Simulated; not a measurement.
# W2Rh6, PBE0: a self-consistent calculation at fixed positions

Program: an electronic-structure code (development build), plane waves with its own PAW datasets. The cell matches entry 1523678 of the Crystallography Open Database, at 1.044 times its volume per atom.

## Input

Lengths are in Å, energies in eV and positions fractional. Keys for the starting density, mixing and convergence are left out.

```yaml
crystal:
  lattice:
    - [5.531247, 0.0, 0.0]
    - [-2.765624, 4.790204, 0.0]
    - [0.0, 0.0, 4.41242]
  atoms:
    - { symbol: W, position: [0.3333, 0.6667, 0.25] }
    - { symbol: W, position: [0.6666, 0.3333, 0.75] }
    - { symbol: Rh, position: [0.833, 0.666, 0.25] }
    - { symbol: Rh, position: [0.167, 0.833, 0.75] }
    - { symbol: Rh, position: [0.334, 0.167, 0.25] }
    - { symbol: Rh, position: [0.167, 0.334, 0.75] }
    - { symbol: Rh, position: [0.833, 0.167, 0.25] }
    - { symbol: Rh, position: [0.666, 0.833, 0.75] }
kpoints:
  mp_grid: { grid: [2, 2, 3], shift: [0, 0, 0] }
magnetization:
  spin_polarized: false
scf:
  occupations: { method: fermi_dirac }
hamiltonian:
  pseudopotentials: { kind: paw }
  xc: pbe0
basis:
  ecutwfc: 420
```

## Result

The hybrid ran on the mesh above. Its free energy and density were then corrected to a 4×4×4 mesh, by adding the change that a PBE run showed between the two meshes.

- Free energy: -59193.7124 eV per cell, -7399.2141 eV per atom (its zero depends on the PAW datasets)
- Valence electrons: 130
- k-points at the start of the run: 6
- Spin: not polarised

Electrons near each atom are the smooth valence density's integral over a sphere (radii in Å: W 1.40, Rh 1.40). The spheres may overlap, only waves up to 11 Å⁻¹ are summed, and the values aren't ionic charges.

| Atom | Electrons |
|---|---|
| W 1 | 12.28 |
| W 2 | 12.28 |
| Rh 3 | 16.49 |
| Rh 4 | 16.49 |
| Rh 5 | 16.49 |
| Rh 6 | 16.49 |
| Rh 7 | 16.49 |
| Rh 8 | 16.49 |

Long-wave Fourier components of the smooth valence density, as its integral over the cell times exp(-iG·r), in electrons:

| h k l | d, Å | Re | Im |
|---|---|---|---|
| 0 1 0 | 4.790 | 3.27 | 0.00 |
| 1 -1 0 | 4.790 | 3.25 | 0.00 |
| 1 0 0 | 4.790 | 3.25 | 0.00 |
| 0 1 1 | 3.245 | -6.27 | 0.00 |
| 0 1 -1 | 3.245 | 6.27 | 0.00 |
| 1 -1 1 | 3.245 | -6.27 | 0.00 |
| 1 -1 -1 | 3.245 | 6.27 | 0.00 |
| 1 0 1 | 3.245 | 6.27 | 0.00 |
| 1 0 -1 | 3.245 | -6.27 | 0.00 |
| 1 1 0 | 2.766 | -6.85 | 0.00 |
| 1 -2 0 | 2.766 | -6.85 | 0.00 |
| 2 -1 0 | 2.766 | -6.82 | 0.01 |
| 0 2 0 | 2.395 | -30.7 | 0.00 |
| 2 -2 0 | 2.395 | -30.7 | 0.00 |

This state isn't known to be the ground state.
